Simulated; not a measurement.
# LuFe2O4, revPBE: a self-consistent calculation at fixed positions

Program: an electronic-structure code (development build), plane waves with its own PAW datasets. The cell is strained, with displaced atoms. It was generated, and needn't be a real material.

## Input

Lengths are in Å, energies in eV and positions fractional. Keys for the starting density, mixing and convergence are left out.

```yaml
crystal:
  lattice:
    - [3.441376, 0.066842, 0.03519]
    - [-1.662801, 3.054361, 0.00335]
    - [0.047596, -1.999284, 8.663905]
  atoms:
    - { symbol: Lu, position: [0.032771, 0.007702, 0.993138] }
    - { symbol: Fe, position: [0.267454, 0.425303, 0.643311] }
    - { symbol: Fe, position: [0.845802, 0.56157, 0.340444] }
    - { symbol: O, position: [0.098713, 0.247536, 0.389426] }
    - { symbol: O, position: [0.854583, 0.761352, 0.643346] }
    - { symbol: O, position: [0.28255, 0.571211, 0.868298] }
    - { symbol: O, position: [0.722637, 0.416548, 0.118234] }
kpoints:
  mp_grid: { grid: [6, 6, 2], shift: [0.5, 0.5, 0.0] }
magnetization:
  spin_polarized: true
scf:
  occupations: { method: fermi_dirac }
hamiltonian:
  pseudopotentials: { kind: paw }
  xc: revpbe
basis:
  ecutwfc: 420
```

## Result

- Free energy: -25986.9323 eV per cell, -3712.4189 eV per atom (its zero depends on the PAW datasets)
- Energy extrapolated to zero smearing: -25986.8779 eV per cell
- Valence electrons: 81
- k-points at the start of the run: 36
- Spin: collinear
- Total spin moment of the cell: about 0.2 μB

Electrons near each atom are the smooth valence density's integral over a sphere (radii in Å: Lu 1.40, Fe 1.40, O 0.95). The spheres may overlap, only waves up to 11 Å⁻¹ are summed, and the values aren't ionic charges. The spin moments are the program's own, from other spheres that don't overlap.

| Atom | Electrons | Spin moment, μB |
|---|---|---|
| Lu 1 | 22.98 | 0.00 |
| Fe 2 | 15.74 | 3.37 |
| Fe 3 | 15.75 | -3.21 |
| O 4 | 5.69 | -0.21 |
| O 5 | 5.68 | 0.29 |
| O 6 | 5.74 | 0.10 |
| O 7 | 5.73 | -0.10 |

Long-wave Fourier components of the smooth valence density, as its integral over the cell times exp(-iG·r), in electrons:

| h k l | d, Å | Re | Im |
|---|---|---|---|
| 0 0 1 | 8.676 | 6.10 | 1.32 |
| 0 0 2 | 4.338 | 11.4 | 0.97 |
| 0 1 -1 | 3.060 | 25.2 | -1.17 |
| 1 0 0 | 3.042 | 26.9 | -4.43 |
| 0 1 0 | 3.011 | -11.0 | -1.98 |
| 1 0 -1 | 2.957 | -10.1 | 4.41 |
| 1 -1 0 | 2.934 | 24.2 | -2.96 |
| 0 0 3 | 2.892 | 37.6 | 2.66 |
| 1 -1 1 | 2.890 | -10.0 | 4.98 |
| 1 0 1 | 2.790 | 25.9 | -7.17 |
| 0 1 -2 | 2.774 | 26.7 | -4.78 |
| 1 -1 -1 | 2.681 | 24.9 | -12.2 |
| 0 1 1 | 2.670 | 20.0 | 1.76 |
| 1 0 -2 | 2.607 | 17.2 | -13.4 |

This state isn't known to be the ground state.
